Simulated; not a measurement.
# Ag2La2Sb4, a composed functional: a self-consistent calculation at fixed positions

Program: an electronic-structure code (development build), plane waves with its own PAW datasets. The cell is strained, with displaced atoms. It was generated, and needn't be a real material.

## Input

Lengths are in Å, energies in eV and positions fractional. Keys for the starting density, mixing and convergence are left out.

```yaml
crystal:
  lattice:
    - [4.46783, 0.064179, -0.002214]
    - [0.064179, 4.448284, -0.003326]
    - [-0.005479, -0.008231, 10.987569]
  atoms:
    - { symbol: Ag, position: [0.758191, 0.188443, 0.002475] }
    - { symbol: Ag, position: [0.220151, 0.783419, 0.007361] }
    - { symbol: La, position: [0.210252, 0.259843, 0.815689] }
    - { symbol: La, position: [0.841668, 0.721541, 0.234698] }
    - { symbol: Sb, position: [0.269908, 0.291546, 0.335332] }
    - { symbol: Sb, position: [0.741464, 0.714169, 0.703089] }
    - { symbol: Sb, position: [0.777144, 0.256465, 0.497346] }
    - { symbol: Sb, position: [0.208728, 0.748826, 0.488054] }
kpoints:
  mp_grid: { grid: [3, 3, 1], shift: [0, 0, 0] }
magnetization:
  spin_polarized: false
scf:
  occupations: { method: methfessel_paxton, width: 0.0117 }
hamiltonian:
  pseudopotentials: { kind: paw }
  xc:
    exchange: pbe
    correlation: pbe
    exx: { coeff: 0.333, omega: 0.155 }
basis:
  ecutwfc: 420
```

## Result

The hybrid ran on the mesh above. Its free energy and density were then corrected to a 4×4×2 mesh, by adding the change that a PBE run showed between the two meshes.

- Free energy: -53662.1257 eV per cell, -6707.7657 eV per atom (its zero depends on the PAW datasets)
- Valence electrons: 120
- k-points at the start of the run: 5
- Spin: not polarised

Electrons near each atom are the smooth valence density's integral over a sphere (radii in Å: Ag 1.40, La 1.40, Sb 1.40). The spheres may overlap, only waves up to 11 Å⁻¹ are summed, and the values aren't ionic charges.

| Atom | Electrons |
|---|---|
| Ag 1 | 18.10 |
| Ag 2 | 18.11 |
| La 3 | 8.14 |
| La 4 | 8.19 |
| Sb 5 | 13.38 |
| Sb 6 | 13.14 |
| Sb 7 | 13.14 |
| Sb 8 | 13.22 |

Long-wave Fourier components of the smooth valence density, as its integral over the cell times exp(-iG·r), in electrons:

| h k l | d, Å | Re | Im |
|---|---|---|---|
| 0 0 1 | 10.988 | 1.77 | -1.82 |
| 0 0 2 | 5.494 | 28.8 | 8.47 |
| 1 0 0 | 4.466 | 11.8 | -0.19 |
| 0 1 0 | 4.447 | 1.44 | 0.95 |
| 1 0 -1 | 4.139 | 11.5 | 2.27 |
| 1 0 1 | 4.136 | -10.0 | -1.22 |
| 0 1 -1 | 4.124 | 18.4 | 0.58 |
| 0 1 1 | 4.120 | 4.25 | 1.80 |
| 0 0 3 | 3.663 | 20.1 | -9.15 |
| 1 0 -2 | 3.467 | -13.6 | -3.65 |
| 1 0 2 | 3.464 | 23.6 | -3.91 |
| 0 1 -2 | 3.459 | -6.00 | -2.70 |
| 0 1 2 | 3.454 | 29.7 | -5.82 |
| 1 1 0 | 3.198 | 17.9 | 6.40 |

This state isn't known to be the ground state.
